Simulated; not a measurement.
# Sr4Mn2O6Cl2Pd, r2SCAN +U: a self-consistent calculation at fixed positions

Program: an electronic-structure code (development build), plane waves with its own PAW datasets. The cell is a crystal's, with a point defect. It was generated, and needn't be a real material.

## Input

Lengths are in Å, energies in eV and positions fractional. Keys for the starting density, mixing and convergence are left out.

```yaml
crystal:
  lattice:
    - [3.97569, -0.131631, 0.030444]
    - [-0.131631, 4.003543, -0.019191]
    - [0.11696, -0.073726, 15.814553]
  atoms:
    - { symbol: Sr, position: [0.251983, 0.255855, 0.09346] }
    - { symbol: Sr, position: [0.716573, 0.783281, 0.906933] }
    - { symbol: Sr, position: [0.189642, 0.246463, 0.339344] }
    - { symbol: Sr, position: [0.73012, 0.709212, 0.661369] }
    - { symbol: Mn, position: [0.774823, 0.747322, 0.221463] }
    - { symbol: Mn, position: [0.243406, 0.251987, 0.782702] }
    - { symbol: O, position: [0.726553, 0.277659, 0.237983] }
    - { symbol: O, position: [0.270088, 0.737921, 0.213827] }
    - { symbol: O, position: [0.279811, 0.784039, 0.765521] }
    - { symbol: O, position: [0.805644, 0.241426, 0.769858] }
    - { symbol: O, position: [0.73868, 0.800835, 0.067665] }
    - { symbol: O, position: [0.249737, 0.285703, 0.933908] }
    - { symbol: Cl, position: [0.806395, 0.729533, 0.42552] }
    - { symbol: Cl, position: [0.261015, 0.210612, 0.573738] }
    - { symbol: Pd, position: [0.353083, 0.693639, 0.4942] }
kpoints:
  mp_grid: { grid: [5, 5, 2], shift: [0.0, 0.0, 0.5] }
magnetization:
  spin_polarized: false
scf:
  occupations: { method: fermi_dirac }
  lower_state_search: "off"
hamiltonian:
  pseudopotentials: { kind: paw }
  xc: r2scan
  hubbard:
    projectors: all-electron-ortho-atomic
    sites:
      - { species: Mn, l: d, u_eff: 1.48 }
      - { species: Pd, l: d, u_eff: 3.65 }
total_charge: -2
basis:
  ecutwfc: 500
```

## Result

- Free energy: -34580.9438 eV per cell, -2305.3963 eV per atom (its zero depends on the PAW datasets)
- Energy extrapolated to zero smearing: -34580.8591 eV per cell
- Valence electrons: 140
- k-points at the start of the run: 25
- Spin: not polarised

Electrons near each atom are the smooth valence density's integral over a sphere (radii in Å: Sr 1.40, Mn 1.40, O 0.95, Cl 1.28, Pd 1.40). The spheres may overlap, only waves up to 11 Å⁻¹ are summed, and the values aren't ionic charges.

| Atom | Electrons |
|---|---|
| Sr 1 | 8.03 |
| Sr 2 | 8.02 |
| Sr 3 | 8.16 |
| Sr 4 | 8.14 |
| Mn 5 | 14.88 |
| Mn 6 | 15.20 |
| O 7 | 5.72 |
| O 8 | 5.70 |
| O 9 | 5.73 |
| O 10 | 5.76 |
| O 11 | 5.59 |
| O 12 | 5.59 |
| Cl 13 | 6.65 |
| Cl 14 | 6.45 |
| Pd 15 | 17.96 |

Eigenvalues of the Hubbard occupation matrices (for one spin):

- Mn 5 3d: 0.13 0.23 0.58 0.93 0.96
- Mn 6 3d: 0.14 0.25 0.54 0.94 0.97
- Pd 15 4d: 0.95 0.97 0.97 0.98 0.99

Long-wave Fourier components of the smooth valence density, as its integral over the cell times exp(-iG·r), in electrons:

| h k l | d, Å | Re | Im |
|---|---|---|---|
| 0 0 1 | 15.813 | -4.28 | -0.72 |
| 0 0 2 | 7.906 | -17.2 | 0.99 |
| 0 0 3 | 5.271 | -24.7 | -2.09 |
| 0 1 0 | 3.997 | -4.45 | 12.8 |
| 1 0 0 | 3.969 | -5.65 | -11.7 |
| 0 0 4 | 3.953 | 28.8 | 2.40 |
| 0 1 -1 | 3.883 | -9.07 | -14.7 |
| 0 1 1 | 3.867 | 21.6 | -11.0 |
| 1 0 1 | 3.863 | 20.3 | 7.21 |
| 1 0 -1 | 3.836 | -9.62 | 12.7 |
| 0 1 -2 | 3.580 | -12.4 | 12.9 |
| 1 0 2 | 3.568 | -2.20 | -8.37 |
| 0 1 2 | 3.555 | 6.74 | 12.0 |
| 1 0 -2 | 3.526 | -18.0 | -14.0 |

This state isn't known to be the ground state.
